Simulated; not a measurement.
# K2Cu2S8Ho4, PBE: a self-consistent calculation at fixed positions

Program: an electronic-structure code (development build), plane waves with its own PAW datasets. The cell is strained, with displaced atoms. It was generated, and needn't be a real material.

## Input

Lengths are in Å, energies in eV and positions fractional. Keys for the starting density, mixing and convergence are left out.

```yaml
crystal:
  lattice:
    - [4.036714, 0.014641, -0.014678]
    - [1.993571, -6.774591, -0.004945]
    - [0.050874, 0.004902, -13.980638]
  atoms:
    - { symbol: K, position: [0.099589, 0.786453, 0.746312] }
    - { symbol: K, position: [0.894619, 0.220273, 0.248167] }
    - { symbol: Cu, position: [0.842172, 0.323504, 0.748438] }
    - { symbol: Cu, position: [0.140095, 0.689582, 0.250449] }
    - { symbol: S, position: [0.26336, 0.464, 0.388781] }
    - { symbol: S, position: [0.747507, 0.533496, 0.89116] }
    - { symbol: S, position: [0.737163, 0.527356, 0.611488] }
    - { symbol: S, position: [0.279439, 0.4681, 0.107121] }
    - { symbol: Ho, position: [0.363487, 0.269416, 0.939002] }
    - { symbol: Ho, position: [0.62785, 0.73065, 0.433826] }
    - { symbol: Ho, position: [0.625653, 0.733171, 0.063678] }
    - { symbol: Ho, position: [0.365821, 0.275424, 0.564707] }
    - { symbol: S, position: [0.424217, 0.145079, 0.749385] }
    - { symbol: S, position: [0.571222, 0.867373, 0.252579] }
    - { symbol: S, position: [0.999002, 0.001194, 0.002488] }
    - { symbol: S, position: [0.000947, 0.998427, 0.501123] }
kpoints:
  mp_grid: { grid: [5, 3, 2], shift: [0.0, 0.5, 0.0] }
magnetization:
  spin_polarized: false
scf:
  occupations: { method: fermi_dirac }
  lower_state_search: "off"
hamiltonian:
  pseudopotentials: { kind: paw }
  xc: pbe
basis:
  ecutwfc: 420
```

## Result

- Free energy: -68834.6074 eV per cell, -4302.1630 eV per atom (its zero depends on the PAW datasets)
- Energy extrapolated to zero smearing: -68833.2170 eV per cell
- Valence electrons: 188
- k-points at the start of the run: 16
- Spin: not polarised

Electrons near each atom are the smooth valence density's integral over a sphere (radii in Å: K 1.40, Cu 1.40, S 1.32, Ho 1.40). The spheres may overlap, only waves up to 11 Å⁻¹ are summed, and the values aren't ionic charges.

| Atom | Electrons |
|---|---|
| K 1 | 7.85 |
| K 2 | 7.86 |
| Cu 3 | 18.58 |
| Cu 4 | 18.52 |
| S 5 | 5.36 |
| S 6 | 5.36 |
| S 7 | 5.39 |
| S 8 | 5.37 |
| Ho 9 | 18.87 |
| Ho 10 | 18.87 |
| Ho 11 | 18.87 |
| Ho 12 | 18.89 |
| S 13 | 5.39 |
| S 14 | 5.41 |
| S 15 | 5.30 |
| S 16 | 5.28 |

Long-wave Fourier components of the smooth valence density, as the integral over the cell of the density times exp(-iG·r), in electrons:

| h k l | d, Å | Re | Im |
|---|---|---|---|
| 0 0 1 | 13.980 | 0.01 | -0.49 |
| 0 0 2 | 6.990 | 5.17 | -1.09 |
| 0 1 0 | 6.782 | -24.2 | 0.18 |
| 0 1 -1 | 6.103 | -50.2 | 1.62 |
| 0 1 1 | 6.100 | 51.6 | -1.91 |
| 0 1 -2 | 4.869 | 6.03 | -1.08 |
| 0 1 2 | 4.866 | 3.51 | -0.66 |
| 0 0 3 | 4.660 | 3.49 | -0.66 |
| 1 0 0 | 3.877 | -14.3 | 0.04 |
| 1 1 0 | 3.861 | -16.0 | -0.10 |
| 0 1 -3 | 3.842 | -32.6 | -0.48 |
| 0 1 3 | 3.840 | 31.8 | 0.25 |
| 1 0 1 | 3.743 | -6.84 | -0.40 |
| 1 0 -1 | 3.729 | 6.12 | -0.07 |

This state isn't known to be the ground state. Spin polarisation was switched off, and a magnetic state may lie much lower.
